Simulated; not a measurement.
# Cs4Ge2S8, LDA: a self-consistent calculation at fixed positions

Program: an electronic-structure code (development build), plane waves with its own PAW datasets. The cell is a known structure type with other elements put in, at an estimated volume, with no exact symmetry. It was generated, and needn't be a real material.

## Input

Lengths are in Å, energies in eV and positions fractional. Keys for the starting density, mixing and convergence are left out.

```yaml
crystal:
  lattice:
    - [-0.01954693, 7.18261077, 0.09265351]
    - [7.59598719, -3.61084271, 0.04466743]
    - [-2.27080478, 3.49257828, -7.91493853]
  atoms:
    - { symbol: Cs, position: [0.162926, 0.042041, 0.710418] }
    - { symbol: Cs, position: [0.843233, 0.959705, 0.277635] }
    - { symbol: Cs, position: [0.415382, 0.67608, 0.841317] }
    - { symbol: Cs, position: [0.596152, 0.334099, 0.159227] }
    - { symbol: Ge, position: [0.169642, 0.621083, 0.313001] }
    - { symbol: Ge, position: [0.831966, 0.361656, 0.693145] }
    - { symbol: S, position: [0.312544, 0.89689, 0.267337] }
    - { symbol: S, position: [0.701108, 0.092583, 0.722656] }
    - { symbol: S, position: [0.127935, 0.352516, 0.11916] }
    - { symbol: S, position: [0.874594, 0.642763, 0.889709] }
    - { symbol: S, position: [0.29607, 0.63451, 0.467487] }
    - { symbol: S, position: [0.157675, 0.371327, 0.53437] }
    - { symbol: S, position: [0.670264, 0.367074, 0.536981] }
    - { symbol: S, position: [0.815986, 0.623201, 0.463761] }
kpoints:
  mp_grid: { grid: [3, 3, 3], shift: [0.5, 0.0, 0.0] }
magnetization:
  spin_polarized: false
scf:
  occupations: { method: fermi_dirac }
  lower_state_search: "off"
hamiltonian:
  pseudopotentials: { kind: paw }
  xc: lda
basis:
  ecutwfc: 420
```

## Result

- Free energy: -37416.9209 eV per cell, -2672.6372 eV per atom (its zero depends on the PAW datasets)
- Energy extrapolated to zero smearing: -37416.9199 eV per cell
- Valence electrons: 112
- k-points at the start of the run: 14
- Spin: not polarised

Electrons near each atom are the smooth valence density's integral over a sphere (radii in Å: Cs 1.40, Ge 1.40, S 1.32). The spheres may overlap, only waves up to 11 Å⁻¹ are summed, and the values aren't ionic charges.

| Atom | Electrons |
|---|---|
| Cs 1 | 6.68 |
| Cs 2 | 6.67 |
| Cs 3 | 6.68 |
| Cs 4 | 6.68 |
| Ge 5 | 13.86 |
| Ge 6 | 13.56 |
| S 7 | 5.24 |
| S 8 | 5.32 |
| S 9 | 5.28 |
| S 10 | 5.23 |
| S 11 | 5.73 |
| S 12 | 5.32 |
| S 13 | 5.40 |
| S 14 | 5.28 |

Long-wave Fourier components of the smooth valence density, as its integral over the cell times exp(-iG·r), in electrons:

| h k l | d, Å | Re | Im |
|---|---|---|---|
| 0 0 1 | 7.932 | -18.7 | -0.16 |
| 0 1 0 | 7.272 | -22.8 | -0.69 |
| 0 1 -1 | 6.334 | -6.50 | -0.56 |
| 1 0 0 | 6.274 | 12.7 | 0.32 |
| 1 -1 1 | 6.220 | 13.9 | -0.80 |
| 1 -1 0 | 5.786 | -23.3 | 1.55 |
| 1 0 1 | 5.656 | -24.2 | 0.73 |
| 0 1 1 | 4.731 | 20.1 | 1.55 |
| 1 0 -1 | 4.413 | 11.1 | 0.78 |
| 1 -1 2 | 4.319 | 8.81 | -2.62 |
| 1 -2 1 | 4.143 | 8.22 | -0.25 |
| 1 1 0 | 4.125 | 12.1 | -0.41 |
| 0 1 -2 | 3.992 | 19.8 | 2.80 |
| 0 0 2 | 3.966 | -21.2 | -0.61 |

This state isn't known to be the ground state.
